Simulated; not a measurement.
# O6KClAs4, PBE: a self-consistent calculation at fixed positions

Program: an electronic-structure code (development build), plane waves with its own PAW datasets. The cell is disordered. It was generated, and needn't be a real material.

## Input

Lengths are in Å, energies in eV and positions fractional. Keys for the starting density, mixing and convergence are left out.

```yaml
crystal:
  lattice:
    - [5.437769, 0.035943, -0.653138]
    - [-0.226482, 6.338508, -0.978937]
    - [1.409613, 1.876375, 6.02028]
  atoms:
    - { symbol: O, position: [0.775395, 0.292733, 0.998661] }
    - { symbol: O, position: [0.09069, 0.535798, 0.946931] }
    - { symbol: O, position: [0.430833, 0.402714, 0.940065] }
    - { symbol: O, position: [0.830341, 0.814533, 0.594789] }
    - { symbol: O, position: [0.73475, 0.509387, 0.733952] }
    - { symbol: O, position: [0.040459, 0.560827, 0.515015] }
    - { symbol: K, position: [0.424289, 0.923643, 0.96305] }
    - { symbol: Cl, position: [0.858502, 0.078691, 0.302985] }
    - { symbol: As, position: [0.419188, 0.770758, 0.483971] }
    - { symbol: As, position: [0.441164, 0.325006, 0.551028] }
    - { symbol: As, position: [0.771124, 0.559793, 0.236495] }
    - { symbol: As, position: [0.96339, 0.15238, 0.688815] }
kpoints:
  mp_grid: { grid: [4, 3, 3], shift: [0.0, 0.5, 0.0] }
magnetization:
  spin_polarized: false
scf:
  occupations: { method: fermi_dirac }
  lower_state_search: "off"
hamiltonian:
  pseudopotentials: { kind: paw }
  xc: pbe
basis:
  ecutwfc: 420
```

## Result

- Free energy: -25423.6102 eV per cell, -2118.6342 eV per atom (its zero depends on the PAW datasets)
- Energy extrapolated to zero smearing: -25423.4695 eV per cell
- Valence electrons: 112
- k-points at the start of the run: 19
- Spin: not polarised

Electrons near each atom are the smooth valence density's integral over a sphere (radii in Å: O 0.95, K 1.40, Cl 1.28, As 1.40). The spheres may overlap, only waves up to 11 Å⁻¹ are summed, and the values aren't ionic charges.

| Atom | Electrons |
|---|---|
| O 1 | 5.27 |
| O 2 | 5.23 |
| O 3 | 5.21 |
| O 4 | 5.29 |
| O 5 | 5.21 |
| O 6 | 5.29 |
| K 7 | 7.82 |
| Cl 8 | 6.06 |
| As 9 | 13.54 |
| As 10 | 13.54 |
| As 11 | 13.44 |
| As 12 | 13.43 |

Long-wave Fourier components of the smooth valence density, as its integral over the cell times exp(-iG·r), in electrons:

| h k l | d, Å | Re | Im |
|---|---|---|---|
| 0 0 1 | 6.362 | -19.1 | 11.3 |
| 0 1 0 | 6.355 | -17.3 | -3.76 |
| 1 0 0 | 5.444 | -3.96 | 14.7 |
| 0 1 1 | 4.845 | 10.8 | -1.30 |
| 1 0 1 | 4.381 | 12.4 | 6.68 |
| 0 1 -1 | 4.213 | -14.7 | -11.6 |
| 1 -1 0 | 4.187 | -0.61 | 0.15 |
| 1 1 0 | 4.083 | 5.83 | -12.4 |
| 1 0 -1 | 3.928 | -4.40 | -0.53 |
| 1 1 1 | 3.740 | -8.76 | 2.47 |
| 1 -1 -1 | 3.509 | -4.31 | -11.5 |
| 1 -1 1 | 3.486 | -20.1 | -0.69 |
| 1 1 -1 | 3.196 | 1.56 | -9.43 |
| 0 0 2 | 3.181 | 15.5 | -8.26 |

This state isn't known to be the ground state.
